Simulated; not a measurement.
# Si4Ta4Ir4, r2SCAN: a self-consistent calculation at fixed positions

Program: an electronic-structure code (development build), plane waves with its own PAW datasets. The cell is a known structure type with other elements put in, at an estimated volume. It was generated, and needn't be a real material.

## Input

Lengths are in Å, energies in eV and positions fractional. Keys for the starting density, mixing and convergence are left out.

```yaml
crystal:
  lattice:
    - [6.417013, 0.0, 0.0]
    - [0.0, 3.797352, 0.0]
    - [0.0, 0.0, 7.281894]
  atoms:
    - { symbol: Si, position: [0.7296, 0.25, 0.3745] }
    - { symbol: Si, position: [0.7704, 0.75, 0.8745] }
    - { symbol: Si, position: [0.2296, 0.25, 0.1255] }
    - { symbol: Si, position: [0.2704, 0.75, 0.6255] }
    - { symbol: Ta, position: [0.976, 0.25, 0.6723] }
    - { symbol: Ta, position: [0.524, 0.75, 0.1723] }
    - { symbol: Ta, position: [0.476, 0.25, 0.8277] }
    - { symbol: Ta, position: [0.024, 0.75, 0.3277] }
    - { symbol: Ir, position: [0.35432, 0.25, 0.43691] }
    - { symbol: Ir, position: [0.14568, 0.75, 0.93691] }
    - { symbol: Ir, position: [0.85432, 0.25, 0.06309] }
    - { symbol: Ir, position: [0.64568, 0.75, 0.56309] }
kpoints:
  mp_grid: { grid: [3, 5, 3], shift: [0.0, 0.5, 0.0] }
magnetization:
  spin_polarized: false
scf:
  occupations: { method: fermi_dirac }
  lower_state_search: "off"
hamiltonian:
  pseudopotentials: { kind: paw }
  xc: r2scan
basis:
  ecutwfc: 500
```

## Result

- Free energy: -90138.9678 eV per cell, -7511.5806 eV per atom (its zero depends on the PAW datasets)
- Energy extrapolated to zero smearing: -90138.9178 eV per cell
- Valence electrons: 136
- k-points at the start of the run: 12
- Spin: not polarised

Electrons near each atom are the smooth valence density's integral over a sphere (radii in Å: Si 1.40, Ta 1.40, Ir 1.40). The spheres may overlap, only waves up to 11 Å⁻¹ are summed, and the values aren't ionic charges.

| Atom | Electrons |
|---|---|
| Si 1 | 4.26 |
| Si 2 | 4.26 |
| Si 3 | 4.26 |
| Si 4 | 4.26 |
| Ta 5 | 11.16 |
| Ta 6 | 11.16 |
| Ta 7 | 11.16 |
| Ta 8 | 11.16 |
| Ir 9 | 16.43 |
| Ir 10 | 16.43 |
| Ir 11 | 16.43 |
| Ir 12 | 16.43 |

Long-wave Fourier components of the smooth valence density, as its integral over the cell times exp(-iG·r), in electrons:

| h k l | d, Å | Re | Im |
|---|---|---|---|
| 1 0 1 | 4.814 | 13.5 | 0.00 |
| 1 0 -1 | 4.814 | 13.5 | 0.00 |
| 0 0 2 | 3.641 | 15.2 | 0.00 |
| 0 1 1 | 3.367 | 4.91 | 0.00 |
| 0 1 -1 | 3.367 | -4.91 | 0.00 |
| 2 0 0 | 3.208 | 10.9 | 0.00 |
| 1 0 2 | 3.167 | 22.2 | 0.00 |
| 1 0 -2 | 3.167 | -22.2 | 0.00 |
| 1 1 1 | 2.982 | 24.2 | 0.00 |
| 1 1 -1 | 2.982 | 24.2 | 0.00 |
| 1 -1 1 | 2.982 | -24.2 | 0.00 |
| 1 -1 -1 | 2.982 | -24.2 | 0.00 |
| 2 0 1 | 2.936 | 7.21 | 0.00 |
| 2 0 -1 | 2.936 | -7.21 | 0.00 |

This state isn't known to be the ground state.
